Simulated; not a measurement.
# Cd8O8, r2SCAN: a self-consistent calculation at fixed positions

Program: an electronic-structure code (development build), plane waves with its own PAW datasets. The cell is a slab in vacuum. It was generated, and needn't be a real material.

## Input

Lengths are in Å, energies in eV and positions fractional. Keys for the starting density, mixing and convergence are left out.

```yaml
crystal:
  lattice:
    - [3.180395, 0.0, 0.0]
    - [1.532228, -2.779997, 0.0]
    - [0.0, 0.0, 32.739261]
  atoms:
    - { symbol: Cd, position: [0.282771, 0.226561, 0.066768] }
    - { symbol: Cd, position: [0.635731, 0.547708, 0.147164] }
    - { symbol: Cd, position: [0.960062, 0.884789, 0.229558] }
    - { symbol: Cd, position: [0.330138, 0.193366, 0.315239] }
    - { symbol: Cd, position: [0.70057, 0.520834, 0.399755] }
    - { symbol: Cd, position: [0.077858, 0.825656, 0.486542] }
    - { symbol: Cd, position: [0.417915, 0.14469, 0.570282] }
    - { symbol: Cd, position: [0.766763, 0.461947, 0.653298] }
    - { symbol: O, position: [0.593549, 0.551983, 0.02144] }
    - { symbol: O, position: [0.984833, 0.89652, 0.107341] }
    - { symbol: O, position: [0.33556, 0.228141, 0.190295] }
    - { symbol: O, position: [0.6731, 0.52008, 0.275011] }
    - { symbol: O, position: [0.048748, 0.820791, 0.357082] }
    - { symbol: O, position: [0.371384, 0.16481, 0.447863] }
    - { symbol: O, position: [0.749185, 0.476667, 0.527385] }
    - { symbol: O, position: [0.082618, 0.831607, 0.608481] }
kpoints:
  mp_grid: { grid: [6, 6, 1], shift: [0.5, 0.0, 0.0] }
magnetization:
  spin_polarized: false
scf:
  occupations: { method: fermi_dirac }
  lower_state_search: "off"
hamiltonian:
  pseudopotentials: { kind: paw }
  xc: r2scan
basis:
  ecutwfc: 500
```

## Result

- Free energy: -70688.3072 eV per cell, -4418.0192 eV per atom (its zero depends on the PAW datasets)
- Energy extrapolated to zero smearing: -70688.2291 eV per cell
- Valence electrons: 208
- k-points at the start of the run: 18
- Spin: not polarised

Electrons near each atom are the smooth valence density's integral over a sphere (radii in Å: Cd 1.40, O 0.95). The spheres may overlap, only waves up to 11 Å⁻¹ are summed, and the values aren't ionic charges.

| Atom | Electrons |
|---|---|
| Cd 1 | 18.77 |
| Cd 2 | 18.87 |
| Cd 3 | 18.83 |
| Cd 4 | 18.86 |
| Cd 5 | 18.71 |
| Cd 6 | 18.91 |
| Cd 7 | 18.89 |
| Cd 8 | 18.64 |
| O 9 | 5.33 |
| O 10 | 5.71 |
| O 11 | 5.70 |
| O 12 | 5.67 |
| O 13 | 5.68 |
| O 14 | 5.67 |
| O 15 | 5.69 |
| O 16 | 5.69 |

Long-wave Fourier components of the smooth valence density, as its integral over the cell times exp(-iG·r), in electrons:

| h k l | d, Å | Re | Im |
|---|---|---|---|
| 0 0 1 | 32.739 | -48.6 | -68.4 |
| 0 0 2 | 16.370 | 13.7 | -43.7 |
| 0 0 3 | 10.913 | 0.02 | 0.38 |
| 0 0 4 | 8.185 | -17.9 | -13.2 |
| 0 0 5 | 6.548 | -1.71 | -16.3 |
| 0 0 6 | 5.457 | 2.58 | -0.17 |
| 0 0 7 | 4.677 | -14.3 | -2.89 |
| 0 0 8 | 4.092 | -5.45 | -9.05 |
| 0 0 9 | 3.638 | 2.13 | -1.22 |
| 0 0 10 | 3.274 | -7.72 | 7.19 |
| 0 0 11 | 2.976 | -34.5 | -21.6 |
| 1 0 0 | 2.785 | -5.78 | 2.23 |
| 0 1 0 | 2.780 | -9.94 | -8.93 |
| 1 0 1 | 2.775 | -11.5 | -3.53 |

This state isn't known to be the ground state.
